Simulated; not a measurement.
# Sr10Sn6, a composed functional: a self-consistent calculation at fixed positions

Program: an electronic-structure code (development build), plane waves with its own PAW datasets. The cell matches entry 7221339 of the Crystallography Open Database, at 0.994 times its volume per atom.

## Input

Lengths are in Å, energies in eV and positions fractional. Keys for the starting density, mixing and convergence are left out.

```yaml
crystal:
  lattice:
    - [-4.26192976, 4.26192976, 8.01482341]
    - [4.26192976, -4.26192976, 8.01482341]
    - [4.26192976, 4.26192976, -8.01482341]
  atoms:
    - { symbol: Sr, position: [0.0, 0.0, 0.0] }
    - { symbol: Sr, position: [0.5, 0.5, 0.0] }
    - { symbol: Sr, position: [0.8164, 0.3164, 0.8322] }
    - { symbol: Sr, position: [0.3164, 0.4842, 0.5] }
    - { symbol: Sr, position: [0.4842, 0.9842, 0.1678] }
    - { symbol: Sr, position: [0.9842, 0.8164, 0.5] }
    - { symbol: Sr, position: [0.6836, 0.5158, 0.5] }
    - { symbol: Sr, position: [0.1836, 0.6836, 0.1678] }
    - { symbol: Sr, position: [0.0158, 0.1836, 0.5] }
    - { symbol: Sr, position: [0.5158, 0.0158, 0.8322] }
    - { symbol: Sn, position: [0.8801, 0.3801, 0.2602] }
    - { symbol: Sn, position: [0.3801, 0.1199, 0.5] }
    - { symbol: Sn, position: [0.1199, 0.6199, 0.7398] }
    - { symbol: Sn, position: [0.6199, 0.8801, 0.5] }
    - { symbol: Sn, position: [0.25, 0.25, 0.0] }
    - { symbol: Sn, position: [0.75, 0.75, 0.0] }
kpoints:
  mp_grid: { grid: [3, 3, 3], shift: [0.0, 0.0, 0.0] }
magnetization:
  spin_polarized: false
scf:
  occupations: { method: fermi_dirac, width: 0.0105 }
hamiltonian:
  pseudopotentials: { kind: paw }
  xc: { exchange: r2scan, correlation: pbesol }
basis:
  ecutwfc: 500
```

## Result

- Free energy: -71917.1538 eV per cell, -4494.8221 eV per atom (its zero depends on the PAW datasets)
- Energy extrapolated to zero smearing: -71917.1499 eV per cell
- Valence electrons: 184
- k-points at the start of the run: 6
- Spin: not polarised

Electrons near each atom are the smooth valence density's integral over a sphere (radii in Å: Sr 1.40, Sn 1.40). The spheres may overlap, only waves up to 11 Å⁻¹ are summed, and the values aren't ionic charges.

| Atom | Electrons |
|---|---|
| Sr 1 | 8.01 |
| Sr 2 | 8.01 |
| Sr 3 | 8.00 |
| Sr 4 | 8.00 |
| Sr 5 | 8.00 |
| Sr 6 | 8.00 |
| Sr 7 | 8.00 |
| Sr 8 | 8.00 |
| Sr 9 | 8.00 |
| Sr 10 | 8.00 |
| Sn 11 | 12.36 |
| Sn 12 | 12.36 |
| Sn 13 | 12.36 |
| Sn 14 | 12.36 |
| Sn 15 | 12.26 |
| Sn 16 | 12.26 |

Long-wave Fourier components of the smooth valence density, as its integral over the cell times exp(-iG·r), in electrons:

| h k l | d, Å | Re | Im |
|---|---|---|---|
| 1 1 -1 | 8.015 | 21.8 | 0.00 |
| 0 0 1 | 6.027 | -1.31 | 0.00 |
| 1 -1 0 | 6.027 | -1.31 | 0.00 |
| 0 2 -1 | 4.817 | -28.3 | 0.00 |
| 1 1 0 | 4.817 | -28.3 | 0.00 |
| 1 1 -2 | 4.817 | -28.3 | 0.00 |
| 2 0 -1 | 4.817 | -28.3 | 0.00 |
| 1 -1 1 | 4.262 | 11.1 | 0.00 |
| 1 -1 -1 | 4.262 | 11.1 | 0.00 |
| 2 2 -2 | 4.007 | 33.6 | 0.00 |
| 0 2 0 | 3.763 | 1.64 | 0.00 |
| 0 2 -2 | 3.763 | 1.64 | 0.00 |
| 2 0 0 | 3.763 | 1.64 | 0.00 |
| 2 0 -2 | 3.763 | 1.64 | 0.00 |

This state isn't known to be the ground state.
